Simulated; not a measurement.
# NaOCNNbCrF6, r2SCAN: a self-consistent calculation at fixed positions

Program: an electronic-structure code (development build), plane waves with its own PAW datasets. The cell is a stack of two films. It was generated, and needn't be a real material.

## Input

Lengths are in Å, energies in eV and positions fractional. Keys for the starting density, mixing and convergence are left out.

```yaml
crystal:
  lattice:
    - [5.512446, 0.00509, 0.012526]
    - [-1.365924, 5.655349, -0.02353]
    - [0.014867, -0.023655, 6.566717]
  atoms:
    - { symbol: Na, position: [0.951416, 0.760522, 0.127356] }
    - { symbol: O, position: [0.206544, 0.186053, 0.122281] }
    - { symbol: C, position: [0.431589, 0.261062, 0.12988] }
    - { symbol: "N", position: [0.678164, 0.336454, 0.132687] }
    - { symbol: Nb, position: [0.970574, 0.561021, 0.480439] }
    - { symbol: Cr, position: [0.4703, 0.057962, 0.472946] }
    - { symbol: F, position: [0.970195, 0.550541, 0.772774] }
    - { symbol: F, position: [0.728606, 0.326113, 0.475443] }
    - { symbol: F, position: [0.46641, 0.057483, 0.791965] }
    - { symbol: F, position: [0.215517, 0.806984, 0.478426] }
    - { symbol: F, position: [0.177725, 0.342007, 0.476019] }
    - { symbol: F, position: [0.757418, 0.777133, 0.475222] }
kpoints:
  mp_grid: { grid: [4, 3, 3], shift: [0.5, 0.0, 0.0] }
magnetization:
  spin_polarized: false
scf:
  occupations: { method: fermi_dirac, width: 0.0542 }
  lower_state_search: "off"
hamiltonian:
  pseudopotentials: { kind: paw }
  xc: r2scan
basis:
  ecutwfc: 500
```

## Result

- Free energy: -15494.4219 eV per cell, -1291.2018 eV per atom (its zero depends on the PAW datasets)
- Energy extrapolated to zero smearing: -15494.3778 eV per cell
- Valence electrons: 93
- k-points at the start of the run: 18
- Spin: not polarised

Electrons near each atom are the smooth valence density's integral over a sphere (radii in Å: Na 1.40, O 0.95, C 1.06, N 1.02, Nb 1.40, Cr 1.40, F 0.96). The spheres may overlap, only waves up to 11 Å⁻¹ are summed, and the values aren't ionic charges.

| Atom | Electrons |
|---|---|
| Na 1 | 8.19 |
| O 2 | 5.96 |
| C 3 | 5.07 |
| N 4 | 5.00 |
| Nb 5 | 13.40 |
| Cr 6 | 13.74 |
| F 7 | 6.73 |
| F 8 | 7.04 |
| F 9 | 6.66 |
| F 10 | 7.01 |
| F 11 | 6.77 |
| F 12 | 6.77 |

Long-wave Fourier components of the smooth valence density, as its integral over the cell times exp(-iG·r), in electrons:

| h k l | d, Å | Re | Im |
|---|---|---|---|
| 0 0 1 | 6.566 | -31.4 | -9.69 |
| 0 1 0 | 5.657 | -1.26 | -4.13 |
| 1 0 0 | 5.359 | 5.75 | 0.12 |
| 1 -1 0 | 4.444 | -22.0 | -31.8 |
| 0 1 -1 | 4.301 | 4.59 | -3.31 |
| 0 1 1 | 4.271 | -0.86 | -4.05 |
| 1 0 1 | 4.158 | 1.28 | -3.16 |
| 1 0 -1 | 4.147 | 0.47 | 1.81 |
| 1 -1 1 | 3.694 | 14.1 | -12.1 |
| 1 -1 -1 | 3.667 | 23.5 | 12.7 |
| 1 1 0 | 3.503 | -32.0 | 9.70 |
| 0 0 2 | 3.283 | 27.0 | -0.95 |
| 1 1 -1 | 3.094 | 9.48 | 8.41 |
| 1 1 1 | 3.087 | 14.9 | -5.19 |

This state isn't known to be the ground state.
